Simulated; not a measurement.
# Te6Ce2, r2SCAN: a self-consistent calculation at fixed positions

Program: an electronic-structure code (development build), plane waves with its own PAW datasets. The cell is strained, with displaced atoms. It was generated, and needn't be a real material.

## Input

Lengths are in Å, energies in eV and positions fractional. Keys for the starting density, mixing and convergence are left out.

```yaml
crystal:
  lattice:
    - [4.265512, 0.018155, 0.013764]
    - [2.078843, -12.416558, 0.085779]
    - [-0.0138, 0.02664, -4.364089]
  atoms:
    - { symbol: Te, position: [0.943757, 0.864282, 0.248682] }
    - { symbol: Te, position: [0.847572, 0.133832, 0.752597] }
    - { symbol: Ce, position: [0.134213, 0.660078, 0.76988] }
    - { symbol: Ce, position: [0.777092, 0.32179, 0.338954] }
    - { symbol: Te, position: [0.233139, 0.16072, 0.19889] }
    - { symbol: Te, position: [0.455638, 0.855818, 0.775494] }
    - { symbol: Te, position: [0.204554, 0.405387, 0.730683] }
    - { symbol: Te, position: [0.57616, 0.611836, 0.285208] }
kpoints:
  mp_grid: { grid: [4, 2, 4], shift: [0.0, 0.0, 0.5] }
magnetization:
  spin_polarized: false
scf:
  occupations: { method: gaussian, width: 0.0471 }
  lower_state_search: standard
hamiltonian:
  pseudopotentials: { kind: paw }
  xc: r2scan
basis:
  ecutwfc: 500
```

## Result

- Free energy: -55153.7159 eV per cell, -6894.2145 eV per atom (its zero depends on the PAW datasets)
- Energy extrapolated to zero smearing: -55153.7066 eV per cell
- Valence electrons: 120
- k-points at the start of the run: 16
- Spin: not polarised

Electrons near each atom are the smooth valence density's integral over a sphere (radii in Å: Te 1.40, Ce 1.40). The spheres may overlap, only waves up to 11 Å⁻¹ are summed, and the values aren't ionic charges.

| Atom | Electrons |
|---|---|
| Te 1 | 14.08 |
| Te 2 | 14.23 |
| Ce 3 | 9.38 |
| Ce 4 | 9.52 |
| Te 5 | 14.35 |
| Te 6 | 14.12 |
| Te 7 | 14.31 |
| Te 8 | 14.31 |

Long-wave Fourier components of the smooth valence density, as its integral over the cell times exp(-iG·r), in electrons:

| h k l | d, Å | Re | Im |
|---|---|---|---|
| 0 1 0 | 12.425 | 2.69 | -0.10 |
| 0 2 0 | 6.212 | -14.9 | -0.98 |
| 0 0 1 | 4.364 | -1.15 | 1.69 |
| 1 0 0 | 4.210 | 6.45 | -5.61 |
| 1 1 0 | 4.198 | 5.24 | -6.69 |
| 0 3 0 | 4.141 | -19.5 | 4.16 |
| 0 1 -1 | 4.133 | 5.65 | 2.21 |
| 0 1 1 | 4.101 | 9.66 | 0.72 |
| 1 -1 0 | 3.805 | 10.3 | 17.8 |
| 1 2 0 | 3.779 | 1.19 | 1.41 |
| 0 2 -1 | 3.592 | 8.36 | -8.55 |
| 0 2 1 | 3.550 | -10.6 | 1.53 |
| 1 -2 0 | 3.251 | -7.14 | -3.21 |
| 1 3 0 | 3.223 | -15.8 | -7.78 |

This state isn't known to be the ground state.
